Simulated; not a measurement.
# N2TiSr, r2SCAN: a self-consistent calculation at fixed positions

Program: an electronic-structure code (development build), plane waves with its own PAW datasets. The cell is a known structure type with other elements put in, at an estimated volume. It was generated, and needn't be a real material.

## Input

Lengths are in Å, energies in eV and positions fractional. Keys for the starting density, mixing and convergence are left out.

```yaml
crystal:
  lattice:
    - [1.688114, 2.923898, 0.0]
    - [-1.688114, 2.923898, 0.0]
    - [-1.688114, 0.974629, 5.580125]
  atoms:
    - { symbol: "N", position: [0.2361, 0.5278, 0.7083] }
    - { symbol: "N", position: [0.7639, 0.4722, 0.2917] }
    - { symbol: Ti, position: [0.5, 0.0, 0.5] }
    - { symbol: Sr, position: [0.0, 0.0, 0.0] }
kpoints:
  mp_grid: { grid: [6, 6, 3], shift: [0.0, 0.5, 0.0] }
magnetization:
  spin_polarized: false
scf:
  occupations: { method: methfessel_paxton, width: 0.015 }
  lower_state_search: "off"
hamiltonian:
  pseudopotentials: { kind: paw }
  xc: r2scan
basis:
  ecutwfc: 500
```

## Result

- Free energy: -6833.9019 eV per cell, -1708.4755 eV per atom (its zero depends on the PAW datasets)
- Energy extrapolated to zero smearing: -6833.9019 eV per cell
- Valence electrons: 32
- k-points at the start of the run: 33
- Spin: not polarised

Electrons near each atom are the smooth valence density's integral over a sphere (radii in Å: N 1.02, Ti 1.40, Sr 1.40). The spheres may overlap, only waves up to 11 Å⁻¹ are summed, and the values aren't ionic charges.

| Atom | Electrons |
|---|---|
| N 1 | 4.80 |
| N 2 | 4.80 |
| Ti 3 | 10.77 |
| Sr 4 | 8.30 |

Long-wave Fourier components of the smooth valence density, as the integral over the cell of the density times exp(-iG·r), in electrons:

| h k l | d, Å | Re | Im |
|---|---|---|---|
| 0 0 1 | 5.580 | -4.71 | 0.00 |
| 0 1 1 | 2.880 | -1.84 | 0.00 |
| 1 0 0 | 2.880 | -1.84 | 0.00 |
| 1 1 0 | 2.880 | -1.84 | 0.00 |
| 0 0 2 | 2.790 | 5.28 | 0.00 |
| 0 1 0 | 2.760 | 4.48 | 0.00 |
| 1 0 -1 | 2.760 | 4.48 | 0.00 |
| 1 1 1 | 2.760 | 4.48 | 0.00 |
| 0 1 2 | 2.397 | 14.5 | 0.00 |
| 1 0 1 | 2.397 | 14.5 | 0.00 |
| 1 1 -1 | 2.397 | 14.5 | 0.00 |
| 0 1 -1 | 2.202 | -0.46 | 0.00 |
| 1 0 -2 | 2.202 | -0.46 | 0.00 |
| 1 1 2 | 2.202 | -0.46 | 0.00 |

This state isn't known to be the ground state.
